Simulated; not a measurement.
# Sm2As4Cu2, r2SCAN: a self-consistent calculation at fixed positions

Program: an electronic-structure code (development build), plane waves with its own PAW datasets. The cell is a known structure type with other elements put in, then strained and with its atoms displaced. It was generated, and needn't be a real material.

## Input

Lengths are in Å, energies in eV and positions fractional. Keys for the starting density, mixing and convergence are left out.

```yaml
crystal:
  lattice:
    - [3.902773, -0.043439, 0.047904]
    - [-0.043439, 3.927619, -0.021539]
    - [0.121488, -0.054625, 10.075468]
  atoms:
    - { symbol: Sm, position: [0.237735, 0.279668, 0.232545] }
    - { symbol: Sm, position: [0.739818, 0.773489, 0.775311] }
    - { symbol: As, position: [0.772106, 0.256631, 0.991614] }
    - { symbol: As, position: [0.278858, 0.747174, 0.98674] }
    - { symbol: As, position: [0.814427, 0.757363, 0.342255] }
    - { symbol: As, position: [0.300068, 0.272243, 0.663209] }
    - { symbol: Cu, position: [0.710703, 0.233112, 0.508038] }
    - { symbol: Cu, position: [0.249804, 0.686962, 0.486085] }
kpoints:
  mp_grid: { grid: [5, 5, 2], shift: [0.5, 0.0, 0.5] }
magnetization:
  spin_polarized: false
scf:
  occupations: { method: fermi_dirac }
  lower_state_search: standard
hamiltonian:
  pseudopotentials: { kind: paw }
  xc: r2scan
basis:
  ecutwfc: 500
```

## Result

- Free energy: -49233.1960 eV per cell, -6154.1495 eV per atom (its zero depends on the PAW datasets)
- Energy extrapolated to zero smearing: -49233.0114 eV per cell
- Valence electrons: 130
- k-points at the start of the run: 25
- Spin: not polarised

Electrons near each atom are the smooth valence density's integral over a sphere (radii in Å: Sm 1.40, As 1.40, Cu 1.40). The spheres may overlap, only waves up to 11 Å⁻¹ are summed, and the values aren't ionic charges.

| Atom | Electrons |
|---|---|
| Sm 1 | 13.73 |
| Sm 2 | 13.79 |
| As 3 | 14.10 |
| As 4 | 14.10 |
| As 5 | 14.39 |
| As 6 | 14.36 |
| Cu 7 | 18.71 |
| Cu 8 | 18.71 |

Long-wave Fourier components of the smooth valence density, as its integral over the cell times exp(-iG·r), in electrons:

| h k l | d, Å | Re | Im |
|---|---|---|---|
| 0 0 1 | 10.073 | -19.5 | 1.45 |
| 0 0 2 | 5.036 | 24.2 | 6.30 |
| 0 1 0 | 3.927 | -6.73 | -0.95 |
| 1 0 0 | 3.901 | -3.27 | -0.74 |
| 0 1 -1 | 3.672 | 3.51 | -0.88 |
| 1 0 1 | 3.668 | -1.38 | -7.59 |
| 0 1 1 | 3.646 | 5.14 | 3.50 |
| 1 0 -1 | 3.609 | 6.69 | 9.42 |
| 0 0 3 | 3.358 | 5.06 | 2.11 |
| 1 0 2 | 3.121 | -21.9 | 7.30 |
| 0 1 -2 | 3.113 | 23.9 | -1.76 |
| 0 1 2 | 3.081 | -31.4 | 0.73 |
| 1 0 -2 | 3.049 | 13.0 | -5.58 |
| 1 -1 0 | 2.799 | -11.9 | 5.03 |

This state isn't known to be the ground state.
